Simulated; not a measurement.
# Na6B2P4, PBE: a self-consistent calculation at fixed positions

Program: an electronic-structure code (development build), plane waves with its own PAW datasets. The cell is a known structure type with other elements put in, then strained and with its atoms displaced. It was generated, and needn't be a real material.

## Input

Lengths are in Å, energies in eV and positions fractional. Keys for the starting density, mixing and convergence are left out.

```yaml
crystal:
  lattice:
    - [4.245606, 4.232978, -0.134986]
    - [4.016948, -4.000519, 0.012822]
    - [2.917073, 0.220591, -7.978281]
  atoms:
    - { symbol: Na, position: [0.352775, 0.651526, 0.753392] }
    - { symbol: Na, position: [0.66416, 0.325599, 0.256429] }
    - { symbol: Na, position: [0.160917, 0.264366, 0.5223] }
    - { symbol: Na, position: [0.734789, 0.826244, 0.983552] }
    - { symbol: Na, position: [0.83435, 0.752445, 0.484921] }
    - { symbol: Na, position: [0.257117, 0.164493, 0.017295] }
    - { symbol: B, position: [0.704914, 0.286586, 0.745459] }
    - { symbol: B, position: [0.2939, 0.702693, 0.253073] }
    - { symbol: P, position: [0.597711, 0.170485, 0.641619] }
    - { symbol: P, position: [0.8328, 0.401194, 0.84388] }
    - { symbol: P, position: [0.409762, 0.837759, 0.350869] }
    - { symbol: P, position: [0.166741, 0.589765, 0.148362] }
kpoints:
  mp_grid: { grid: [3, 3, 3], shift: [0.0, 0.5, 0.0] }
magnetization:
  spin_polarized: false
scf:
  occupations: { method: fermi_dirac }
  lower_state_search: "off"
hamiltonian:
  pseudopotentials: { kind: paw }
  xc: pbe
basis:
  ecutwfc: 420
```

## Result

- Free energy: -12251.4797 eV per cell, -1020.9566 eV per atom (its zero depends on the PAW datasets)
- Energy extrapolated to zero smearing: -12251.4790 eV per cell
- Valence electrons: 80
- k-points at the start of the run: 14
- Spin: not polarised

Electrons near each atom are the smooth valence density's integral over a sphere (radii in Å: Na 1.40, B 1.15, P 1.39). The spheres may overlap, only waves up to 11 Å⁻¹ are summed, and the values aren't ionic charges.

| Atom | Electrons |
|---|---|
| Na 1 | 8.19 |
| Na 2 | 8.20 |
| Na 3 | 8.20 |
| Na 4 | 8.20 |
| Na 5 | 8.19 |
| Na 6 | 8.21 |
| B 7 | 4.05 |
| B 8 | 3.87 |
| P 9 | 5.15 |
| P 10 | 5.08 |
| P 11 | 5.05 |
| P 12 | 5.02 |

Long-wave Fourier components of the smooth valence density, as its integral over the cell times exp(-iG·r), in electrons:

| h k l | d, Å | Re | Im |
|---|---|---|---|
| 0 0 1 | 7.931 | -0.57 | 0.34 |
| 1 0 0 | 5.741 | -5.82 | 0.74 |
| 0 1 0 | 5.516 | -5.00 | -0.68 |
| 1 0 1 | 5.460 | -3.50 | -1.24 |
| 0 1 1 | 5.117 | 2.45 | -0.41 |
| 1 0 -1 | 4.119 | -4.73 | -0.47 |
| 1 -1 0 | 4.110 | 3.98 | 1.79 |
| 0 1 -1 | 4.105 | 4.16 | 1.78 |
| 1 1 1 | 4.087 | 0.23 | -1.13 |
| 0 0 2 | 3.965 | 6.47 | -0.04 |
| 1 1 0 | 3.857 | -6.75 | 0.16 |
| 1 0 2 | 3.819 | 8.03 | -1.29 |
| 1 -1 1 | 3.702 | -8.52 | 1.42 |
| 0 1 2 | 3.644 | 7.85 | 0.82 |

This state isn't known to be the ground state.
